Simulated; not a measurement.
# Sc, r2SCAN: a self-consistent calculation at fixed positions

Program: an electronic-structure code (development build), plane waves with its own PAW datasets. The cell is a known structure type with other elements put in, at an estimated volume. It was generated, and needn't be a real material.

## Input

Lengths are in Å, energies in eV and positions fractional. Keys for the starting density, mixing and convergence are left out.

```yaml
crystal:
  lattice:
    - [-1.648079, 1.648079, 1.648079]
    - [1.648079, -1.648079, 1.648079]
    - [1.648079, 1.648079, -1.648079]
  atoms:
    - { symbol: Sc, position: [0.0, 0.0, 0.0] }
kpoints:
  mp_grid: { grid: [8, 8, 8], shift: [0.5, 0.5, 0.5] }
magnetization:
  spin_polarized: false
scf:
  occupations: { method: fermi_dirac }
  lower_state_search: "off"
hamiltonian:
  pseudopotentials: { kind: paw }
  xc: r2scan
basis:
  ecutwfc: 500
```

## Result

- Free energy: -2139.9787 eV per cell, -2139.9787 eV per atom (its zero depends on the PAW datasets)
- Energy extrapolated to zero smearing: -2139.9496 eV per cell
- Valence electrons: 11
- k-points at the start of the run: 26
- Spin: not polarised

Electrons near each atom are the smooth valence density's integral over a sphere (radii in Å: Sc 1.40). The spheres may overlap, only waves up to 11 Å⁻¹ are summed, and the values aren't ionic charges.

| Atom | Electrons |
|---|---|
| Sc 1 | 9.90 |

Long-wave Fourier components of the smooth valence density, as its integral over the cell times exp(-iG·r), in electrons:

| h k l | d, Å | Re | Im |
|---|---|---|---|
| 0 0 1 | 2.331 | 4.92 | 0.00 |
| 0 1 0 | 2.331 | 4.92 | 0.00 |
| 0 1 -1 | 2.331 | 4.92 | 0.00 |
| 1 0 0 | 2.331 | 4.92 | 0.00 |
| 1 0 -1 | 2.331 | 4.92 | 0.00 |
| 1 -1 0 | 2.331 | 4.92 | 0.00 |
| 1 1 -1 | 1.648 | 3.06 | 0.00 |
| 1 -1 1 | 1.648 | 3.06 | 0.00 |
| 1 -1 -1 | 1.648 | 3.06 | 0.00 |
| 0 2 -1 | 1.346 | 1.75 | 0.00 |
| 1 1 0 | 1.346 | 1.75 | 0.00 |
| 1 1 -2 | 1.346 | 1.75 | 0.00 |
| 0 1 1 | 1.346 | 1.75 | 0.00 |
| 0 1 -2 | 1.346 | 1.75 | 0.00 |

This state isn't known to be the ground state.
